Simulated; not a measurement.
# Ca15O16, r2SCAN: a self-consistent calculation at fixed positions

Program: an electronic-structure code (development build), plane waves with its own PAW datasets. The cell is a crystal's, with a point defect. It was generated, and needn't be a real material.

## Input

Lengths are in Å, energies in eV and positions fractional. Keys for the starting density, mixing and convergence are left out.

```yaml
crystal:
  lattice:
    - [-4.79920959, 4.79920959, 4.79920959]
    - [4.79920959, -4.79920959, 4.79920959]
    - [4.79920959, 4.79920959, -4.79920959]
  atoms:
    - { symbol: Ca, position: [0.0, 0.25, 0.75] }
    - { symbol: Ca, position: [0.0, 0.5, 0.5] }
    - { symbol: Ca, position: [0.0, 0.75, 0.25] }
    - { symbol: Ca, position: [0.25, 0.0, 0.75] }
    - { symbol: Ca, position: [0.25, 0.25, 0.5] }
    - { symbol: Ca, position: [0.25, 0.5, 0.25] }
    - { symbol: Ca, position: [0.25, 0.75, 0.0] }
    - { symbol: Ca, position: [0.5, 0.0, 0.5] }
    - { symbol: Ca, position: [0.5, 0.25, 0.25] }
    - { symbol: Ca, position: [0.5, 0.5, 0.0] }
    - { symbol: Ca, position: [0.5, 0.75, 0.75] }
    - { symbol: Ca, position: [0.75, 0.0, 0.25] }
    - { symbol: Ca, position: [0.75, 0.25, 0.0] }
    - { symbol: Ca, position: [0.75, 0.5, 0.75] }
    - { symbol: Ca, position: [0.75, 0.75, 0.5] }
    - { symbol: O, position: [0.5, 0.5, 0.5] }
    - { symbol: O, position: [0.5, 0.75, 0.25] }
    - { symbol: O, position: [0.5, 0.0, 0.0] }
    - { symbol: O, position: [0.5, 0.25, 0.75] }
    - { symbol: O, position: [0.75, 0.5, 0.25] }
    - { symbol: O, position: [0.74338467, 0.74338467, 0.0], spin: 0.3333 }
    - { symbol: O, position: [0.74338467, 0.0, 0.74338467], spin: 0.3333 }
    - { symbol: O, position: [0.75, 0.25, 0.5] }
    - { symbol: O, position: [0.0, 0.5, 0.0] }
    - { symbol: O, position: [0.0, 0.74338467, 0.74338467], spin: 0.3333 }
    - { symbol: O, position: [0.0, 0.0, 0.5] }
    - { symbol: O, position: [0.0, 0.25661533, 0.25661533], spin: 0.3333 }
    - { symbol: O, position: [0.25, 0.5, 0.75] }
    - { symbol: O, position: [0.25, 0.75, 0.5] }
    - { symbol: O, position: [0.25661533, 0.0, 0.25661533], spin: 0.3333 }
    - { symbol: O, position: [0.25661533, 0.25661533, 0.0], spin: 0.3333 }
kpoints:
  mp_grid: { grid: [3, 3, 3], shift: [0.5, 0.5, 0.5] }
magnetization:
  spin_polarized: true
scf:
  occupations: { method: fermi_dirac, width: 0.0501 }
hamiltonian:
  pseudopotentials: { kind: paw }
  xc: r2scan
basis:
  ecutwfc: 500
```

## Result

- Free energy: -36474.3413 eV per cell, -1176.5917 eV per atom (its zero depends on the PAW datasets)
- Energy extrapolated to zero smearing: -36474.3160 eV per cell
- Valence electrons: 246
- k-points at the start of the run: 4
- Spin: collinear

Electrons near each atom are the smooth valence density's integral over a sphere (radii in Å: Ca 1.40, O 0.95). The spheres may overlap, only waves up to 11 Å⁻¹ are summed, and the values aren't ionic charges. The spin moments are the program's own, from other spheres that don't overlap.

| Atom | Electrons | Spin moment, μB |
|---|---|---|
| Ca 1 | 8.62 | 0.00 |
| Ca 2 | 8.68 | 0.00 |
| Ca 3 | 8.62 | 0.00 |
| Ca 4 | 8.62 | 0.00 |
| Ca 5 | 8.62 | 0.00 |
| Ca 6 | 8.62 | 0.00 |
| Ca 7 | 8.62 | 0.00 |
| Ca 8 | 8.68 | 0.00 |
| Ca 9 | 8.62 | 0.00 |
| Ca 10 | 8.68 | 0.00 |
| Ca 11 | 8.62 | 0.00 |
| Ca 12 | 8.62 | 0.00 |
| Ca 13 | 8.62 | 0.00 |
| Ca 14 | 8.62 | 0.00 |
| Ca 15 | 8.62 | 0.00 |
| O 16 | 5.70 | 0.00 |
| O 17 | 5.70 | 0.03 |
| O 18 | 5.70 | 0.00 |
| O 19 | 5.70 | 0.03 |
| O 20 | 5.70 | 0.03 |
| O 21 | 5.61 | 0.30 |
| O 22 | 5.61 | 0.30 |
| O 23 | 5.70 | 0.03 |
| O 24 | 5.70 | 0.00 |
| O 25 | 5.61 | 0.30 |
| O 26 | 5.70 | 0.00 |
| O 27 | 5.61 | 0.30 |
| O 28 | 5.70 | 0.03 |
| O 29 | 5.70 | 0.03 |
| O 30 | 5.61 | 0.30 |
| O 31 | 5.61 | 0.30 |

Long-wave Fourier components of the smooth valence density, as the integral over the cell of the density times exp(-iG·r), in electrons:

| h k l | d, Å | Re | Im |
|---|---|---|---|
| 0 0 1 | 6.787 | -9.54 | 0.00 |
| 0 1 0 | 6.787 | -9.54 | 0.00 |
| 0 1 -1 | 6.787 | -9.54 | 0.00 |
| 1 0 0 | 6.787 | -9.54 | 0.00 |
| 1 0 -1 | 6.787 | -9.54 | 0.00 |
| 1 -1 0 | 6.787 | -9.54 | 0.00 |
| 1 1 -1 | 4.799 | -7.59 | 0.00 |
| 1 -1 1 | 4.799 | -7.59 | 0.00 |
| 1 -1 -1 | 4.799 | -7.59 | 0.00 |
| 0 1 1 | 3.918 | -7.52 | 0.00 |
| 0 1 -2 | 3.918 | -7.52 | 0.00 |
| 0 2 -1 | 3.918 | -7.52 | 0.00 |
| 1 0 1 | 3.918 | -7.52 | 0.00 |
| 1 0 -2 | 3.918 | -7.52 | 0.00 |

This state isn't known to be the ground state.
